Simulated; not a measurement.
# InF6, B3LYP: a self-consistent calculation at fixed positions

Program: an electronic-structure code (development build), plane waves with its own PAW datasets. The system is an isolated atom, molecule or cluster in a periodic box.

## Input

Lengths are in Å, energies in eV and positions fractional. Keys for the starting density, mixing and convergence are left out.

```yaml
crystal:
  lattice:
    - [11.167903, 0.0, 0.0]
    - [0.0, 11.359556, 0.0]
    - [0.0, 0.0, 11.246165]
  atoms:
    - { symbol: In, position: [0.503202007, 0.499167026, 0.49763094] }
    - { symbol: F, position: [0.376794951, 0.43995723, 0.614154878] }
    - { symbol: F, position: [0.570001752, 0.606738113, 0.625827159] }
    - { symbol: F, position: [0.623205049, 0.557326288, 0.380300942] }
    - { symbol: F, position: [0.434295926, 0.391957327, 0.374172841] }
    - { symbol: F, position: [0.388641165, 0.629562146, 0.447822067] }
    - { symbol: F, position: [0.614480431, 0.370437854, 0.548789967] }
kpoints:
  mp_grid: { grid: [1, 1, 1], shift: [0, 0, 0] }
magnetization:
  spin_polarized: true
scf:
  occupations: { method: fermi_dirac }
hamiltonian:
  pseudopotentials: { kind: paw }
  xc: b3lyp
basis:
  ecutwfc: 420
```

## Result

- Free energy: -10465.5084 eV per cell, -1495.0726 eV per atom (its zero depends on the PAW datasets)
- Energy extrapolated to zero smearing: -10465.5082 eV per cell
- Valence electrons: 55
- k-points at the start of the run: 1
- Spin: collinear
- Total spin moment of the cell: about 3.0 μB

Electrons near each atom are the smooth valence density's integral over a sphere (radii in Å: In 1.40, F 0.96). The spheres may overlap, only waves up to 11 Å⁻¹ are summed, and the values aren't ionic charges. The spin moments are the program's own, from other spheres that don't overlap.

| Atom | Electrons | Spin moment, μB |
|---|---|---|
| In 1 | 11.92 | 0.05 |
| F 2 | 6.50 | 0.51 |
| F 3 | 6.51 | 0.49 |
| F 4 | 6.53 | 0.45 |
| F 5 | 6.53 | 0.46 |
| F 6 | 6.50 | 0.50 |
| F 7 | 6.53 | 0.46 |

Long-wave Fourier components of the smooth valence density, as its integral over the cell times exp(-iG·r), in electrons:

| h k l | d, Å | Re | Im |
|---|---|---|---|
| 0 1 0 | 11.360 | -45.2 | -0.23 |
| 0 0 1 | 11.246 | -45.1 | -0.51 |
| 1 0 0 | 11.168 | -44.9 | 0.53 |
| 0 1 1 | 7.992 | 37.5 | 0.72 |
| 0 1 -1 | 7.992 | 36.7 | -0.16 |
| 1 1 0 | 7.964 | 36.6 | -0.33 |
| 1 -1 0 | 7.964 | 37.7 | -0.66 |
| 1 0 1 | 7.924 | 36.6 | 0.13 |
| 1 0 -1 | 7.924 | 37.5 | -0.87 |
| 1 1 1 | 6.499 | -31.9 | -0.37 |
| 1 1 -1 | 6.499 | -31.6 | 0.66 |
| 1 -1 1 | 6.499 | -31.3 | 0.20 |
| 1 -1 -1 | 6.499 | -28.0 | 0.84 |
| 0 2 0 | 5.680 | 22.2 | 0.31 |

This state isn't known to be the ground state.
